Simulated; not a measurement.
# Sr16O16, r2SCAN +U: a self-consistent calculation at fixed positions

Program: an electronic-structure code (development build), plane waves with its own PAW datasets. The cell is a crystal's, with a point defect. It was generated, and needn't be a real material.

## Input

Lengths are in Å, energies in eV and positions fractional. Keys for the starting density, mixing and convergence are left out.

```yaml
crystal:
  lattice:
    - [-5.13487162, 5.13487162, 5.13487162]
    - [5.13487162, -5.13487162, 5.13487162]
    - [5.13487162, 5.13487162, -5.13487162]
  atoms:
    - { symbol: Sr, position: [0.99211343, 0.99211343, 0.0] }
    - { symbol: Sr, position: [0.99211343, 0.25, 0.74211343] }
    - { symbol: Sr, position: [0.0, 0.5, 0.5] }
    - { symbol: Sr, position: [0.0, 0.75, 0.25] }
    - { symbol: Sr, position: [0.25, 0.99211343, 0.74211343] }
    - { symbol: Sr, position: [0.25, 0.25, 0.5] }
    - { symbol: Sr, position: [0.25, 0.50788657, 0.25788657] }
    - { symbol: Sr, position: [0.25, 0.75, 0.0] }
    - { symbol: Sr, position: [0.5, 0.0, 0.5] }
    - { symbol: Sr, position: [0.50788657, 0.25, 0.25788657] }
    - { symbol: Sr, position: [0.50788657, 0.50788657, 0.0] }
    - { symbol: Sr, position: [0.5, 0.75, 0.75] }
    - { symbol: Sr, position: [0.75, 0.0, 0.25] }
    - { symbol: Sr, position: [0.75, 0.25, 0.0] }
    - { symbol: Sr, position: [0.75, 0.5, 0.75] }
    - { symbol: Sr, position: [0.75, 0.75, 0.5] }
    - { symbol: O, position: [0.5, 0.5, 0.5] }
    - { symbol: O, position: [0.5, 0.75, 0.25] }
    - { symbol: O, position: [0.5, 0.0, 0.0] }
    - { symbol: O, position: [0.5, 0.25, 0.75] }
    - { symbol: O, position: [0.75, 0.5, 0.25] }
    - { symbol: O, position: [0.75, 0.75, 0.0] }
    - { symbol: O, position: [0.75, 0.0, 0.75] }
    - { symbol: O, position: [0.75, 0.25, 0.5] }
    - { symbol: O, position: [0.0, 0.5, 0.0] }
    - { symbol: O, position: [0.0, 0.75, 0.75] }
    - { symbol: O, position: [0.0, 0.0, 0.5] }
    - { symbol: O, position: [0.0, 0.25, 0.25] }
    - { symbol: O, position: [0.25, 0.5, 0.75] }
    - { symbol: O, position: [0.25, 0.75, 0.5] }
    - { symbol: O, position: [0.25, 0.0, 0.25] }
    - { symbol: O, position: [0.25, 0.25, 0.0], spin: 1.0 }
kpoints:
  mp_grid: { grid: [3, 3, 3], shift: [0.5, 0.5, 0.5] }
magnetization:
  spin_polarized: true
scf:
  occupations: { method: fermi_dirac, width: 0.0436 }
hamiltonian:
  pseudopotentials: { kind: paw }
  xc: r2scan
  hubbard:
    projectors: all-electron-ortho-atomic
    sites: [{ species: O, l: p, u_eff: 6.94 }]
basis:
  ecutwfc: 500
total_charge: 1
```

## Result

- Free energy: -66017.0794 eV per cell, -2063.0337 eV per atom (its zero depends on the PAW datasets)
- Energy extrapolated to zero smearing: -66017.0794 eV per cell
- Valence electrons: 255
- k-points at the start of the run: 14 (the crystal's symmetry wasn't imposed)
- Spin: collinear

Electrons near each atom are the smooth valence density's integral over a sphere (radii in Å: Sr 1.40, O 0.95). The spheres may overlap, only waves up to 11 Å⁻¹ are summed, and the values aren't ionic charges. The spin moments are the program's own, from other spheres that don't overlap.

| Atom | Electrons | Spin moment, μB |
|---|---|---|
| Sr 1 | 8.08 | 0.01 |
| Sr 2 | 8.09 | 0.00 |
| Sr 3 | 8.09 | 0.00 |
| Sr 4 | 8.09 | 0.00 |
| Sr 5 | 8.09 | 0.00 |
| Sr 6 | 8.09 | 0.00 |
| Sr 7 | 8.09 | 0.00 |
| Sr 8 | 8.09 | 0.00 |
| Sr 9 | 8.09 | 0.00 |
| Sr 10 | 8.09 | 0.00 |
| Sr 11 | 8.08 | 0.01 |
| Sr 12 | 8.09 | 0.00 |
| Sr 13 | 8.09 | 0.00 |
| Sr 14 | 8.09 | 0.00 |
| Sr 15 | 8.09 | 0.00 |
| Sr 16 | 8.09 | 0.00 |
| O 17 | 5.76 | 0.00 |
| O 18 | 5.76 | 0.00 |
| O 19 | 5.76 | 0.00 |
| O 20 | 5.76 | 0.00 |
| O 21 | 5.76 | 0.00 |
| O 22 | 5.77 | 0.01 |
| O 23 | 5.76 | 0.00 |
| O 24 | 5.77 | 0.00 |
| O 25 | 5.76 | 0.00 |
| O 26 | 5.76 | 0.00 |
| O 27 | 5.76 | 0.00 |
| O 28 | 5.76 | 0.00 |
| O 29 | 5.76 | 0.00 |
| O 30 | 5.77 | 0.00 |
| O 31 | 5.76 | 0.00 |
| O 32 | 5.49 | 0.91 |

Long-wave Fourier components of the smooth valence density, as its integral over the cell times exp(-iG·r), in electrons:

| h k l | d, Å | Re | Im |
|---|---|---|---|
| 0 0 1 | 7.262 | -2.00 | 0.00 |
| 0 1 0 | 7.262 | 0.00 | 1.95 |
| 0 1 -1 | 7.262 | 0.00 | 1.95 |
| 1 0 0 | 7.262 | 0.00 | 1.95 |
| 1 0 -1 | 7.262 | 0.00 | 1.95 |
| 1 -1 0 | 7.262 | -2.00 | 0.00 |
| 1 1 -1 | 5.135 | 0.32 | 0.00 |
| 1 -1 1 | 5.135 | -0.48 | 0.00 |
| 1 -1 -1 | 5.135 | -0.48 | 0.00 |
| 0 1 1 | 4.193 | 0.00 | 1.57 |
| 0 1 -2 | 4.193 | 0.00 | 1.57 |
| 0 2 -1 | 4.193 | 1.50 | 0.00 |
| 1 0 1 | 4.193 | 0.00 | 1.57 |
| 1 0 -2 | 4.193 | 0.00 | 1.57 |

This state isn't known to be the ground state.
